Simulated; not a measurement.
# Sc2Al2O2C2, a composed functional: a self-consistent calculation at fixed positions

Program: an electronic-structure code (development build), plane waves with its own PAW datasets. The cell is strained, with displaced atoms. It was generated, and needn't be a real material.

## Input

Lengths are in Å, energies in eV and positions fractional. Keys for the starting density, mixing and convergence are left out.

```yaml
crystal:
  lattice:
    - [1.651624, 2.857177, 0.000448]
    - [-1.651994, 2.85739, -0.000334]
    - [0.002534, -1.904653, 10.156939]
  atoms:
    - { symbol: Sc, position: [0.976262, 0.90387, 0.99714] }
    - { symbol: Sc, position: [0.488195, 0.471316, 0.506377] }
    - { symbol: Al, position: [0.73711, 0.712583, 0.217438] }
    - { symbol: Al, position: [0.262994, 0.241075, 0.787522] }
    - { symbol: O, position: [0.197398, 0.168736, 0.60303] }
    - { symbol: O, position: [0.827419, 0.772544, 0.398436] }
    - { symbol: C, position: [0.639907, 0.583653, 0.863216] }
    - { symbol: C, position: [0.43336, 0.360834, 0.153854] }
kpoints:
  mp_grid: { grid: [6, 6, 2], shift: [0.0, 0.0, 0.0] }
magnetization:
  spin_polarized: false
scf:
  occupations: { method: methfessel_paxton, width: 0.0726 }
  lower_state_search: "off"
hamiltonian:
  pseudopotentials: { kind: paw }
  xc: { exchange: r2scan, correlation: pbesol }
basis:
  ecutwfc: 500
```

## Result

- Free energy: -7028.2151 eV per cell, -878.5269 eV per atom (its zero depends on the PAW datasets)
- Energy extrapolated to zero smearing: -7028.2151 eV per cell
- Valence electrons: 48
- k-points at the start of the run: 40
- Spin: not polarised

Electrons near each atom are the smooth valence density's integral over a sphere (radii in Å: Sc 1.40, Al 1.40, O 0.95, C 1.06). The spheres may overlap, only waves up to 11 Å⁻¹ are summed, and the values aren't ionic charges.

| Atom | Electrons |
|---|---|
| Sc 1 | 9.86 |
| Sc 2 | 9.75 |
| Al 3 | 3.16 |
| Al 4 | 2.95 |
| O 5 | 5.84 |
| O 6 | 5.82 |
| C 7 | 4.01 |
| C 8 | 3.99 |

Long-wave Fourier components of the smooth valence density, as its integral over the cell times exp(-iG·r), in electrons:

| h k l | d, Å | Re | Im |
|---|---|---|---|
| 0 0 1 | 10.157 | -3.41 | 0.32 |
| 0 0 2 | 5.079 | 15.6 | -0.12 |
| 0 0 3 | 3.386 | -2.79 | 2.03 |
| 0 1 0 | 2.848 | -1.89 | 2.23 |
| 1 0 0 | 2.848 | -0.34 | 1.10 |
| 1 1 -1 | 2.845 | -2.71 | 2.57 |
| 0 1 -1 | 2.811 | 3.17 | 3.19 |
| 1 0 -1 | 2.811 | 3.47 | 2.01 |
| 1 1 0 | 2.808 | 4.02 | 4.75 |
| 1 0 1 | 2.678 | 9.57 | 2.20 |
| 0 1 1 | 2.677 | 8.96 | 4.13 |
| 1 1 -2 | 2.675 | 9.29 | 5.94 |
| 0 1 -2 | 2.590 | 10.7 | 4.09 |
| 1 0 -2 | 2.589 | 11.4 | -1.26 |

This state isn't known to be the ground state.
